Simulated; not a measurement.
# BiLi2, PBE0: a self-consistent calculation at fixed positions

Program: an electronic-structure code (development build), plane waves with its own PAW datasets. The cell is a crystal's, with a point defect. It was generated, and needn't be a real material.

## Input

Lengths are in Å, energies in eV and positions fractional. Keys for the starting density, mixing and convergence are left out.

```yaml
crystal:
  lattice:
    - [0.036114, 3.235097, 3.181099]
    - [3.20962, 0.027043, 3.190171]
    - [3.204948, 3.239497, 0.031715]
  atoms:
    - { symbol: Bi, position: [0.095286, 0.956418, 0.999328] }
    - { symbol: Li, position: [0.656429, 0.521184, 0.394221] }
    - { symbol: Li, position: [0.307546, 0.179765, 0.23032] }
kpoints:
  mp_grid: { grid: [3, 3, 3], shift: [0, 0, 0] }
magnetization:
  spin_polarized: false
scf:
  occupations: { method: fermi_dirac, width: 0.0118 }
hamiltonian:
  pseudopotentials: { kind: paw }
  xc: pbe0
basis:
  ecutwfc: 420
```

## Result

The hybrid ran on the mesh above. Its free energy and density were then corrected to a 5×5×5 mesh, by adding the change that a PBE run showed between the two meshes.

- Free energy: -12807.3141 eV per cell, -4269.1047 eV per atom (its zero depends on the PAW datasets)
- Valence electrons: 21
- k-points at the start of the run: 14
- Spin: not polarised

Electrons near each atom are the smooth valence density's integral over a sphere (radii in Å: Bi 1.40, Li 1.40). The spheres may overlap, only waves up to 11 Å⁻¹ are summed, and the values aren't ionic charges.

| Atom | Electrons |
|---|---|
| Bi 1 | 12.90 |
| Li 2 | 2.59 |
| Li 3 | 2.94 |

Long-wave Fourier components of the smooth valence density, as its integral over the cell times exp(-iG·r), in electrons:

| h k l | d, Å | Re | Im |
|---|---|---|---|
| 1 1 1 | 3.725 | 6.88 | -0.15 |
| 0 1 0 | 3.683 | 8.13 | 1.04 |
| 0 0 1 | 3.675 | 8.27 | -3.26 |
| 1 0 0 | 3.669 | 6.12 | -5.64 |
| 1 0 1 | 3.224 | 6.92 | -4.87 |
| 0 1 1 | 3.189 | 8.08 | 2.23 |
| 1 1 0 | 3.170 | 6.75 | -4.49 |
| 1 1 2 | 2.278 | 8.16 | -0.83 |
| 2 1 1 | 2.268 | 4.99 | -6.05 |
| 1 2 1 | 2.263 | 7.86 | -0.19 |
| 1 -1 0 | 2.256 | 5.61 | -6.46 |
| 0 1 -1 | 2.252 | 7.78 | 0.79 |
| 1 0 -1 | 2.234 | 5.66 | -5.32 |
| 2 1 2 | 1.950 | 1.40 | -3.65 |

This state isn't known to be the ground state.
